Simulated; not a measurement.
# CmO2, HSE06: a self-consistent calculation at fixed positions

Program: an electronic-structure code (development build), plane waves with its own PAW datasets. The cell is strained, with displaced atoms. It was generated, and needn't be a real material.

## Input

Lengths are in Å, energies in eV and positions fractional. Keys for the starting density, mixing and convergence are left out.

```yaml
crystal:
  lattice:
    - [0.030827, 2.66238, 2.693159]
    - [2.712309, 0.021532, 2.702454]
    - [2.69144, 2.650806, 0.042401]
  atoms:
    - { symbol: Cm, position: [0.026785, 0.947172, 0.029129], spin: 7.0 }
    - { symbol: O, position: [0.232745, 0.209231, 0.25013] }
    - { symbol: O, position: [0.728175, 0.705878, 0.793609] }
kpoints:
  mp_grid: { grid: [4, 4, 4], shift: [0, 0, 0] }
magnetization:
  spin_polarized: true
scf:
  occupations: { method: gaussian, width: 0.024 }
hamiltonian:
  pseudopotentials: { kind: paw }
  xc: hse06
basis:
  ecutwfc: 420
```

## Result

The hybrid ran on the mesh above. Its free energy and density were then corrected to a 6×6×6 mesh, by adding the change that a PBE run showed between the two meshes.

- Free energy: -17329.1126 eV per cell, -5776.3709 eV per atom (its zero depends on the PAW datasets)
- Valence electrons: 30
- k-points at the start of the run: 36
- Spin: collinear
- Total spin moment of the cell: about 6.0 μB

Electrons near each atom are the smooth valence density's integral over a sphere (radii in Å: Cm 1.40, O 0.95). The spheres may overlap, only waves up to 11 Å⁻¹ are summed, and the values aren't ionic charges. The spin moments are the program's own, from other spheres that don't overlap.

| Atom | Electrons | Spin moment, μB |
|---|---|---|
| Cm 1 | 15.47 | 5.60 |
| O 2 | 5.77 | -0.11 |
| O 3 | 5.78 | -0.11 |

Long-wave Fourier components of the smooth valence density, as the integral over the cell of the density times exp(-iG·r), in electrons:

| h k l | d, Å | Re | Im |
|---|---|---|---|
| 1 1 1 | 3.119 | 8.87 | -0.42 |
| 0 1 0 | 3.085 | 9.15 | 3.15 |
| 1 0 0 | 3.072 | 9.46 | -1.62 |
| 0 0 1 | 3.054 | 10.8 | -1.93 |
| 0 1 1 | 2.686 | -0.04 | 0.16 |
| 1 1 0 | 2.676 | 0.45 | -1.85 |
| 1 0 1 | 2.646 | -0.55 | -2.73 |
| 1 2 1 | 1.914 | 9.64 | 4.35 |
| 2 1 1 | 1.893 | 9.97 | 1.17 |
| 1 1 2 | 1.888 | 10.1 | -0.34 |
| 1 -1 0 | 1.881 | 9.68 | -3.07 |
| 1 0 -1 | 1.878 | 10.0 | 1.48 |
| 0 1 -1 | 1.870 | 9.04 | 4.43 |
| 1 2 2 | 1.629 | 4.30 | 0.81 |

This state isn't known to be the ground state. The atoms' spin moments are those before the correction to the finer mesh. An open f shell has many self-consistent states, and a run often ends in a higher one.
